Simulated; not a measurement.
# Pb2Cl2F2, r2SCAN: a self-consistent calculation at fixed positions

Program: an electronic-structure code (development build), plane waves with its own PAW datasets. The cell matches entry 1011046 of the Crystallography Open Database, at 0.998 times its volume per atom.

## Input

Lengths are in Å, energies in eV and positions fractional. Keys for the starting density, mixing and convergence are left out.

```yaml
crystal:
  lattice:
    - [4.087082, 0.0, 0.0]
    - [0.0, 4.087082, 0.0]
    - [0.0, 0.0, 7.204856]
  atoms:
    - { symbol: Pb, position: [0.0, 0.5, 0.205] }
    - { symbol: Pb, position: [0.5, 0.0, 0.795] }
    - { symbol: Cl, position: [0.0, 0.5, 0.65] }
    - { symbol: Cl, position: [0.5, 0.0, 0.35] }
    - { symbol: F, position: [0.5, 0.5, 0.0] }
    - { symbol: F, position: [0.0, 0.0, 0.0] }
kpoints:
  mp_grid: { grid: [5, 5, 3], shift: [0.0, 0.0, 0.5] }
magnetization:
  spin_polarized: false
scf:
  occupations: { method: fermi_dirac, width: 0.1235 }
  lower_state_search: "off"
hamiltonian:
  pseudopotentials: { kind: paw }
  xc: r2scan
basis:
  ecutwfc: 500
```

## Result

- Free energy: -27634.6594 eV per cell, -4605.7766 eV per atom (its zero depends on the PAW datasets)
- Energy extrapolated to zero smearing: -27634.6594 eV per cell
- Valence electrons: 56
- k-points at the start of the run: 12
- Spin: not polarised

Electrons near each atom are the smooth valence density's integral over a sphere (radii in Å: Pb 1.40, Cl 1.28, F 0.96). The spheres may overlap, only waves up to 11 Å⁻¹ are summed, and the values aren't ionic charges.

| Atom | Electrons |
|---|---|
| Pb 1 | 11.72 |
| Pb 2 | 11.72 |
| Cl 3 | 6.22 |
| Cl 4 | 6.22 |
| F 5 | 6.71 |
| F 6 | 6.71 |

Long-wave Fourier components of the smooth valence density, as its integral over the cell times exp(-iG·r), in electrons:

| h k l | d, Å | Re | Im |
|---|---|---|---|
| 0 0 1 | 7.205 | 12.9 | 0.00 |
| 0 0 2 | 3.602 | -5.53 | 0.00 |
| 0 1 1 | 3.555 | 0.00 | 9.53 |
| 0 1 -1 | 3.555 | 0.00 | -9.53 |
| 1 0 1 | 3.555 | 0.00 | -9.53 |
| 1 0 -1 | 3.555 | 0.00 | 9.53 |
| 1 1 0 | 2.890 | -10.2 | 0.00 |
| 1 -1 0 | 2.890 | -10.2 | 0.00 |
| 0 1 2 | 2.703 | 0.00 | 12.8 |
| 0 1 -2 | 2.703 | 0.00 | -12.8 |
| 1 0 2 | 2.703 | 0.00 | -12.8 |
| 1 0 -2 | 2.703 | 0.00 | 12.8 |
| 1 1 1 | 2.682 | 10.1 | 0.00 |
| 1 1 -1 | 2.682 | 10.1 | 0.00 |

This state isn't known to be the ground state.
